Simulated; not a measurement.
# AlNi, r2SCAN with spin-orbit coupling: a self-consistent calculation at fixed positions

Program: an electronic-structure code (development build), plane waves with its own PAW datasets. The cell is strained, with displaced atoms. It was generated, and needn't be a real material.

## Input

Lengths are in Å, energies in eV and positions fractional. Keys for the starting density, mixing and convergence are left out.

```yaml
crystal:
  lattice:
    - [2.917657, 0.032154, -4.1e-05]
    - [0.032154, 2.837141, -0.018834]
    - [-4.1e-05, -0.018834, 2.88426]
  atoms:
    - { symbol: Al, position: [0.991579, 0.985648, 0.908396] }
    - { symbol: Ni, position: [0.626701, 0.513759, 0.466908], spin: 2, spin_axis: [-1.0e-05, -0.00653, 0.99998] }
kpoints:
  mp_grid: { grid: [6, 6, 6], shift: [0.5, 0.0, 0.5] }
magnetization:
  noncollinear: true
  spin_orbit: true
scf:
  occupations: { method: fermi_dirac, width: 0.0924 }
hamiltonian:
  pseudopotentials: { kind: paw_fr }
  xc: r2scan
basis:
  ecutwfc: 500
```

## Result

- Free energy: -6384.7709 eV per cell, -3192.3855 eV per atom (its zero depends on the PAW datasets)
- Energy extrapolated to zero smearing: -6384.7644 eV per cell
- Valence electrons: 21
- k-points at the start of the run: 216
- Spin: spinor wavefunctions, with every site's spin moment under 0.01 μB

Electrons near each atom are the smooth valence density's integral over a sphere (radii in Å: Al 1.40, Ni 1.38). The spheres may overlap, only waves up to 11 Å⁻¹ are summed, and the values aren't ionic charges.

| Atom | Electrons |
|---|---|
| Al 1 | 2.75 |
| Ni 2 | 18.07 |

Long-wave Fourier components of the smooth valence density, as its integral over the cell times exp(-iG·r), in electrons:

| h k l | d, Å | Re | Im |
|---|---|---|---|
| 1 0 0 | 2.917 | -8.93 | 9.76 |
| 0 0 1 | 2.884 | -12.8 | -2.49 |
| 0 1 0 | 2.836 | -12.9 | 1.20 |
| 1 1 0 | 2.057 | 6.65 | -8.27 |
| 1 0 1 | 2.051 | 8.72 | -5.99 |
| 1 0 -1 | 2.051 | 5.63 | -8.94 |
| 0 1 -1 | 2.036 | 10.0 | -3.01 |
| 1 -1 0 | 2.011 | 7.83 | -6.84 |
| 0 1 1 | 2.009 | 10.3 | 1.17 |
| 1 1 -1 | 1.682 | -4.27 | 7.98 |
| 1 1 1 | 1.667 | -7.02 | 5.40 |
| 1 -1 1 | 1.657 | -7.84 | 4.14 |
| 1 -1 -1 | 1.642 | -5.42 | 7.00 |
| 2 0 0 | 1.459 | -0.28 | -7.55 |

This state isn't known to be the ground state.
